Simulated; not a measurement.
# Ni2Hg2O4ZnAgF3, PBE +U: a self-consistent calculation at fixed positions

Program: an electronic-structure code (development build), plane waves with its own PAW datasets. The cell is a stack of two films. It was generated, and needn't be a real material.

## Input

Lengths are in Å, energies in eV and positions fractional. Keys for the starting density, mixing and convergence are left out.

```yaml
crystal:
  lattice:
    - [4.635564, 0.010666, -0.043071]
    - [0.021921, -3.512115, -0.031274]
    - [-0.096247, 0.091438, 10.34117]
  atoms:
    - { symbol: Ni, position: [0.550845, 0.926215, 0.063793], spin: 2.0 }
    - { symbol: Ni, position: [0.646253, 0.452353, 0.34149], spin: 2.0 }
    - { symbol: Hg, position: [0.082121, 0.685978, 0.164246], spin: 0.0 }
    - { symbol: Hg, position: [0.136436, 0.219403, 0.472321], spin: 0.0 }
    - { symbol: O, position: [0.805385, 0.382841, 0.14531], spin: 0.0 }
    - { symbol: O, position: [0.806919, 0.877557, 0.410666], spin: 0.0 }
    - { symbol: O, position: [0.38834, 0.929595, 0.233879], spin: 0.0 }
    - { symbol: O, position: [0.437845, 0.466606, 0.522634], spin: 0.0 }
    - { symbol: Zn, position: [0.806623, 0.827607, 0.872116], spin: 0.0 }
    - { symbol: Ag, position: [0.314158, 0.437325, 0.689724], spin: 0.0 }
    - { symbol: F, position: [0.261753, 0.89325, 0.865237], spin: 0.0 }
    - { symbol: F, position: [0.780211, 0.847322, 0.688059], spin: 0.0 }
    - { symbol: F, position: [0.801017, 0.362709, 0.880763], spin: 0.0 }
kpoints:
  mp_grid: { grid: [4, 5, 2], shift: [0.5, 0.0, 0.0] }
magnetization:
  spin_polarized: true
scf:
  occupations: { method: fermi_dirac }
  lower_state_search: full
hamiltonian:
  pseudopotentials: { kind: paw }
  xc: pbe
  hubbard:
    projectors: all-electron-ortho-atomic
    sites: [{ species: Ni, l: d, u_eff: 4.35 }]
basis:
  ecutwfc: 420
```

## Result

- Free energy: -54891.5156 eV per cell, -4222.4243 eV per atom (its zero depends on the PAW datasets)
- Energy extrapolated to zero smearing: -54891.4384 eV per cell
- Valence electrons: 152
- k-points at the start of the run: 20
- Spin: collinear
- Total spin moment of the cell: about 0.2 μB

Electrons near each atom are the smooth valence density's integral over a sphere (radii in Å: Ni 1.38, Hg 1.40, O 0.95, Zn 1.40, Ag 1.40, F 0.96). The spheres may overlap, only waves up to 11 Å⁻¹ are summed, and the values aren't ionic charges. The spin moments are the program's own, from other spheres that don't overlap.

| Atom | Electrons | Spin moment, μB |
|---|---|---|
| Ni 1 | 17.45 | -1.13 |
| Ni 2 | 17.56 | 1.51 |
| Hg 3 | 19.94 | -0.02 |
| Hg 4 | 19.42 | -0.01 |
| O 5 | 5.93 | -0.03 |
| O 6 | 5.66 | 0.04 |
| O 7 | 5.79 | -0.06 |
| O 8 | 5.95 | -0.03 |
| Zn 9 | 12.71 | -0.01 |
| Ag 10 | 18.31 | -0.06 |
| F 11 | 6.65 | 0.00 |
| F 12 | 6.68 | -0.01 |
| F 13 | 6.86 | 0.00 |

Long-wave Fourier components of the smooth valence density, as its integral over the cell times exp(-iG·r), in electrons:

| h k l | d, Å | Re | Im |
|---|---|---|---|
| 0 0 1 | 10.339 | -0.90 | -12.5 |
| 0 0 2 | 5.169 | -3.82 | -1.65 |
| 1 0 0 | 4.635 | -5.20 | 2.82 |
| 1 0 -1 | 4.259 | -10.6 | 15.2 |
| 1 0 1 | 4.200 | 5.98 | 15.2 |
| 0 1 0 | 3.512 | -8.33 | 9.30 |
| 1 0 -2 | 3.483 | 23.0 | -3.79 |
| 0 0 3 | 3.446 | -13.2 | -17.4 |
| 1 0 2 | 3.420 | -23.2 | 3.80 |
| 0 1 -1 | 3.343 | 16.3 | 26.9 |
| 0 1 1 | 3.307 | 23.9 | 30.2 |
| 0 1 -2 | 2.929 | 7.72 | -13.4 |
| 0 1 2 | 2.881 | 26.6 | -10.4 |
| 1 1 0 | 2.804 | -10.0 | 4.39 |

This state isn't known to be the ground state.
